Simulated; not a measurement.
# Sn3NiNa, r2SCAN0: a self-consistent calculation at fixed positions

Program: an electronic-structure code (development build), plane waves with its own PAW datasets. The cell is a known structure type with other elements put in, at an estimated volume. It was generated, and needn't be a real material.

## Input

Lengths are in Å, energies in eV and positions fractional. Keys for the starting density, mixing and convergence are left out.

```yaml
crystal:
  lattice:
    - [0.0, 4.653762, 0.0]
    - [4.653762, 0.0, 0.0]
    - [2.326881, 2.326881, -5.341027]
  atoms:
    - { symbol: Sn, position: [0.75, 0.25, 0.5] }
    - { symbol: Sn, position: [0.25, 0.75, 0.5] }
    - { symbol: Sn, position: [0.429, 0.429, 0.142] }
    - { symbol: Ni, position: [0.659, 0.659, 0.682], spin: 2.0 }
    - { symbol: Na, position: [0.0, 0.0, 0.0] }
kpoints:
  mp_grid: { grid: [3, 3, 2], shift: [0, 0, 0] }
magnetization:
  spin_polarized: true
scf:
  occupations: { method: fermi_dirac, width: 0.1269 }
hamiltonian:
  pseudopotentials: { kind: paw }
  xc: r2scan0
basis:
  ecutwfc: 500
```

## Result

The hybrid ran on the mesh above. Its free energy and density were then corrected to a 4×4×4 mesh, by adding the change that an r2SCAN run showed between the two meshes.

- Free energy: -25446.7551 eV per cell, -5089.3510 eV per atom (its zero depends on the PAW datasets)
- Valence electrons: 69
- Spin: collinear
- Total spin moment of the cell: about 0.2 μB

Electrons near each atom are the smooth valence density's integral over a sphere (radii in Å: Sn 1.40, Ni 1.38, Na 1.40). The spheres may overlap, only waves up to 11 Å⁻¹ are summed, and the values aren't ionic charges. The spin moments are the program's own, from other spheres that don't overlap.

| Atom | Electrons | Spin moment, μB |
|---|---|---|
| Sn 1 | 12.30 | 0.02 |
| Sn 2 | 12.30 | 0.02 |
| Sn 3 | 12.30 | 0.00 |
| Ni 4 | 17.91 | 0.08 |
| Na 5 | 8.20 | 0.01 |

Long-wave Fourier components of the smooth valence density, as its integral over the cell times exp(-iG·r), in electrons:

| h k l | d, Å | Re | Im |
|---|---|---|---|
| 0 0 1 | 5.341 | -14.6 | 6.02 |
| 0 1 0 | 4.266 | -10.4 | 8.70 |
| 0 1 1 | 4.266 | -10.4 | -8.70 |
| 1 0 0 | 4.266 | -10.4 | 8.70 |
| 1 0 1 | 4.266 | -10.4 | -8.70 |
| 1 1 1 | 3.291 | 12.3 | 0.00 |
| 1 -1 0 | 3.291 | 12.3 | 0.00 |
| 0 1 2 | 2.828 | 17.9 | 5.60 |
| 0 1 -1 | 2.828 | 17.9 | -5.60 |
| 1 0 2 | 2.828 | 17.9 | 5.60 |
| 1 0 -1 | 2.828 | 17.9 | -5.60 |
| 1 1 0 | 2.802 | 21.0 | -6.10 |
| 1 1 2 | 2.802 | 21.0 | 6.09 |
| 1 -1 1 | 2.802 | 21.0 | 6.10 |

This state isn't known to be the ground state.
